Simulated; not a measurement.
# Se2TlNi2, r2SCAN: a self-consistent calculation at fixed positions

Program: an electronic-structure code (development build), plane waves with its own PAW datasets. The cell matches entry 1538736 of the Crystallography Open Database, at 1.027 times its volume per atom.

## Input

Lengths are in Å, energies in eV and positions fractional. Keys for the starting density, mixing and convergence are left out.

```yaml
crystal:
  lattice:
    - [0.0, 3.922706, 0.0]
    - [3.922706, 0.0, 0.0]
    - [1.961353, 1.961353, -6.766365]
  atoms:
    - { symbol: Se, position: [0.36, 0.36, 0.28] }
    - { symbol: Se, position: [0.64, 0.64, 0.72] }
    - { symbol: Tl, position: [0.0, 0.0, 0.0] }
    - { symbol: Ni, position: [0.75, 0.25, 0.5] }
    - { symbol: Ni, position: [0.25, 0.75, 0.5] }
kpoints:
  mp_grid: { grid: [5, 5, 3], shift: [0.5, 0.5, 0.0] }
magnetization:
  spin_polarized: false
scf:
  occupations: { method: fermi_dirac }
  lower_state_search: "off"
hamiltonian:
  pseudopotentials: { kind: paw }
  xc: r2scan
basis:
  ecutwfc: 500
```

## Result

- Free energy: -34106.6600 eV per cell, -6821.3320 eV per atom (its zero depends on the PAW datasets)
- Energy extrapolated to zero smearing: -34106.5474 eV per cell
- Valence electrons: 81
- k-points at the start of the run: 24
- Spin: not polarised

Electrons near each atom are the smooth valence density's integral over a sphere (radii in Å: Se 1.40, Tl 1.40, Ni 1.38). The spheres may overlap, only waves up to 11 Å⁻¹ are summed, and the values aren't ionic charges.

| Atom | Electrons |
|---|---|
| Se 1 | 15.07 |
| Se 2 | 15.07 |
| Tl 3 | 11.17 |
| Ni 4 | 17.53 |
| Ni 5 | 17.53 |

Long-wave Fourier components of the smooth valence density, as the integral over the cell of the density times exp(-iG·r), in electrons:

| h k l | d, Å | Re | Im |
|---|---|---|---|
| 0 0 1 | 6.766 | -28.1 | 0.00 |
| 0 1 0 | 3.768 | -7.27 | 0.00 |
| 1 0 0 | 3.768 | -7.27 | 0.00 |
| 0 1 1 | 3.768 | -7.27 | 0.00 |
| 1 0 1 | 3.768 | -7.27 | 0.00 |
| 0 0 2 | 3.383 | 14.7 | 0.00 |
| 0 1 2 | 2.960 | 25.7 | 0.00 |
| 0 1 -1 | 2.960 | 25.7 | 0.00 |
| 1 0 2 | 2.960 | 25.7 | 0.00 |
| 1 0 -1 | 2.960 | 25.7 | 0.00 |
| 1 1 1 | 2.774 | 0.80 | 0.00 |
| 1 -1 0 | 2.774 | 0.80 | 0.00 |
| 1 1 0 | 2.567 | 27.2 | 0.00 |
| 1 -1 1 | 2.567 | 27.2 | 0.00 |

This state isn't known to be the ground state. Spin polarisation was switched off, and a magnetic state may lie much lower.
